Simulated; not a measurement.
# NdAs, PBE: a self-consistent calculation at fixed positions

Program: an electronic-structure code (development build), plane waves with its own PAW datasets. The cell matches entry 9008685 of the Crystallography Open Database, at 0.976 times its volume per atom.

## Input

Lengths are in Å, energies in eV and positions fractional. Keys for the starting density, mixing and convergence are left out.

```yaml
crystal:
  lattice:
    - [0.0, 2.954785, 2.954785]
    - [2.954785, 0.0, 2.954785]
    - [2.954785, 2.954785, 0.0]
  atoms:
    - { symbol: Nd, position: [0.0, 0.0, 0.0] }
    - { symbol: As, position: [0.5, 0.5, 0.5] }
kpoints:
  mp_grid: { grid: [5, 5, 5], shift: [0.0, 0.0, 0.0] }
magnetization:
  spin_polarized: false
scf:
  occupations: { method: fermi_dirac }
  lower_state_search: "off"
hamiltonian:
  pseudopotentials: { kind: paw }
  xc: pbe
basis:
  ecutwfc: 420
```

## Result

- Free energy: -12188.4574 eV per cell, -6094.2287 eV per atom (its zero depends on the PAW datasets)
- Energy extrapolated to zero smearing: -12188.1535 eV per cell
- Valence electrons: 29
- k-points at the start of the run: 10
- Spin: not polarised

Electrons near each atom are the smooth valence density's integral over a sphere (radii in Å: Nd 1.40, As 1.40). The spheres may overlap, only waves up to 11 Å⁻¹ are summed, and the values aren't ionic charges.

| Atom | Electrons |
|---|---|
| Nd 1 | 11.51 |
| As 2 | 14.23 |

Long-wave Fourier components of the smooth valence density, as its integral over the cell times exp(-iG·r), in electrons:

| h k l | d, Å | Re | Im |
|---|---|---|---|
| 0 0 1 | 3.412 | -3.40 | 0.00 |
| 0 1 0 | 3.412 | -3.40 | 0.00 |
| 1 0 0 | 3.412 | -3.40 | 0.00 |
| 1 1 1 | 3.412 | -3.40 | 0.00 |
| 0 1 1 | 2.955 | 16.4 | 0.00 |
| 1 0 1 | 2.955 | 16.4 | 0.00 |
| 1 1 0 | 2.955 | 16.4 | 0.00 |
| 0 1 -1 | 2.089 | 10.9 | 0.00 |
| 1 0 -1 | 2.089 | 10.9 | 0.00 |
| 1 1 2 | 2.089 | 10.9 | 0.00 |
| 1 2 1 | 2.089 | 10.9 | 0.00 |
| 1 -1 0 | 2.089 | 10.9 | 0.00 |
| 2 1 1 | 2.089 | 10.9 | 0.00 |
| 1 1 -1 | 1.782 | -3.99 | 0.00 |

This state isn't known to be the ground state.
